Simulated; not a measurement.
# SrTl, r2SCAN: a self-consistent calculation at fixed positions

Program: an electronic-structure code (development build), plane waves with its own PAW datasets. The cell is a known structure type with other elements put in, at an estimated volume. It was generated, and needn't be a real material.

## Input

Lengths are in Å, energies in eV and positions fractional. Keys for the starting density, mixing and convergence are left out.

```yaml
crystal:
  lattice:
    - [3.872614, 0.0, 0.0]
    - [0.0, 3.872614, 0.0]
    - [0.0, 0.0, 3.872614]
  atoms:
    - { symbol: Sr, position: [0.0, 0.0, 0.0] }
    - { symbol: Tl, position: [0.5, 0.5, 0.5] }
kpoints:
  mp_grid: { grid: [5, 5, 5], shift: [0.0, 0.0, 0.0] }
magnetization:
  spin_polarized: false
scf:
  occupations: { method: fermi_dirac, width: 0.0725 }
  lower_state_search: "off"
hamiltonian:
  pseudopotentials: { kind: paw }
  xc: r2scan
basis:
  ecutwfc: 500
```

## Result

- Free energy: -15014.5111 eV per cell, -7507.2556 eV per atom (its zero depends on the PAW datasets)
- Energy extrapolated to zero smearing: -15014.4920 eV per cell
- Valence electrons: 23
- k-points at the start of the run: 10
- Spin: not polarised

Electrons near each atom are the smooth valence density's integral over a sphere (radii in Å: Sr 1.40, Tl 1.40). The spheres may overlap, only waves up to 11 Å⁻¹ are summed, and the values aren't ionic charges.

| Atom | Electrons |
|---|---|
| Sr 1 | 8.09 |
| Tl 2 | 11.41 |

Long-wave Fourier components of the smooth valence density, as its integral over the cell times exp(-iG·r), in electrons:

| h k l | d, Å | Re | Im |
|---|---|---|---|
| 0 0 1 | 3.873 | -2.82 | 0.00 |
| 0 1 0 | 3.873 | -2.82 | 0.00 |
| 1 0 0 | 3.873 | -2.82 | 0.00 |
| 0 1 1 | 2.738 | 10.3 | 0.00 |
| 0 1 -1 | 2.738 | 10.3 | 0.00 |
| 1 0 1 | 2.738 | 10.3 | 0.00 |
| 1 0 -1 | 2.738 | 10.3 | 0.00 |
| 1 1 0 | 2.738 | 10.3 | 0.00 |
| 1 -1 0 | 2.738 | 10.3 | 0.00 |
| 1 1 1 | 2.236 | -1.51 | 0.00 |
| 1 1 -1 | 2.236 | -1.51 | 0.00 |
| 1 -1 1 | 2.236 | -1.51 | 0.00 |
| 1 -1 -1 | 2.236 | -1.51 | 0.00 |
| 0 0 2 | 1.936 | 5.68 | 0.00 |

This state isn't known to be the ground state.
